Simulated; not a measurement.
# H4Hf2, r2SCAN: a self-consistent calculation at fixed positions

Program: an electronic-structure code (development build), plane waves with its own PAW datasets. The cell is a known structure type with other elements put in, at an estimated volume. It was generated, and needn't be a real material.

## Input

Lengths are in Å, energies in eV and positions fractional. Keys for the starting density, mixing and convergence are left out.

```yaml
crystal:
  lattice:
    - [0.0, 3.147713, 3.147713]
    - [3.147713, 0.0, 3.147713]
    - [3.147713, 3.147713, 0.0]
  atoms:
    - { symbol: H, position: [0.625, 0.625, 0.625] }
    - { symbol: H, position: [0.125, 0.625, 0.625] }
    - { symbol: H, position: [0.625, 0.625, 0.125] }
    - { symbol: H, position: [0.625, 0.125, 0.625] }
    - { symbol: Hf, position: [0.0, 0.0, 0.0] }
    - { symbol: Hf, position: [0.25, 0.25, 0.25] }
kpoints:
  mp_grid: { grid: [5, 5, 5], shift: [0.0, 0.0, 0.0] }
magnetization:
  spin_polarized: false
scf:
  occupations: { method: cold, width: 0.1398 }
  lower_state_search: "off"
hamiltonian:
  pseudopotentials: { kind: paw }
  xc: r2scan
total_charge: -2
basis:
  ecutwfc: 500
```

## Result

- Free energy: -31494.9011 eV per cell, -5249.1502 eV per atom (its zero depends on the PAW datasets)
- Energy extrapolated to zero smearing: -31494.9041 eV per cell
- Valence electrons: 58
- k-points at the start of the run: 10
- Spin: not polarised

Electrons near each atom are the smooth valence density's integral over a sphere (radii in Å: H 0.66, Hf 1.40). The spheres may overlap, only waves up to 11 Å⁻¹ are summed, and the values aren't ionic charges.

| Atom | Electrons |
|---|---|
| H 1 | 0.60 |
| H 2 | 0.60 |
| H 3 | 0.60 |
| H 4 | 0.60 |
| Hf 5 | 24.70 |
| Hf 6 | 24.70 |

Long-wave Fourier components of the smooth valence density, as its integral over the cell times exp(-iG·r), in electrons:

| h k l | d, Å | Re | Im |
|---|---|---|---|
| 0 0 1 | 3.635 | 18.5 | -18.5 |
| 0 1 0 | 3.635 | 18.5 | -18.5 |
| 1 0 0 | 3.635 | 18.5 | -18.5 |
| 1 1 1 | 3.635 | 18.5 | 18.5 |
| 0 1 -1 | 2.226 | 27.4 | 0.00 |
| 1 0 -1 | 2.226 | 27.4 | 0.00 |
| 1 1 2 | 2.226 | 27.4 | 0.00 |
| 1 2 1 | 2.226 | 27.4 | 0.00 |
| 1 -1 0 | 2.226 | 27.4 | 0.00 |
| 2 1 1 | 2.226 | 27.4 | 0.00 |
| 0 1 2 | 1.898 | 11.9 | 11.9 |
| 0 2 1 | 1.898 | 11.9 | 11.9 |
| 1 0 2 | 1.898 | 11.9 | 11.9 |
| 1 1 -1 | 1.898 | 11.9 | -11.9 |

This state isn't known to be the ground state.
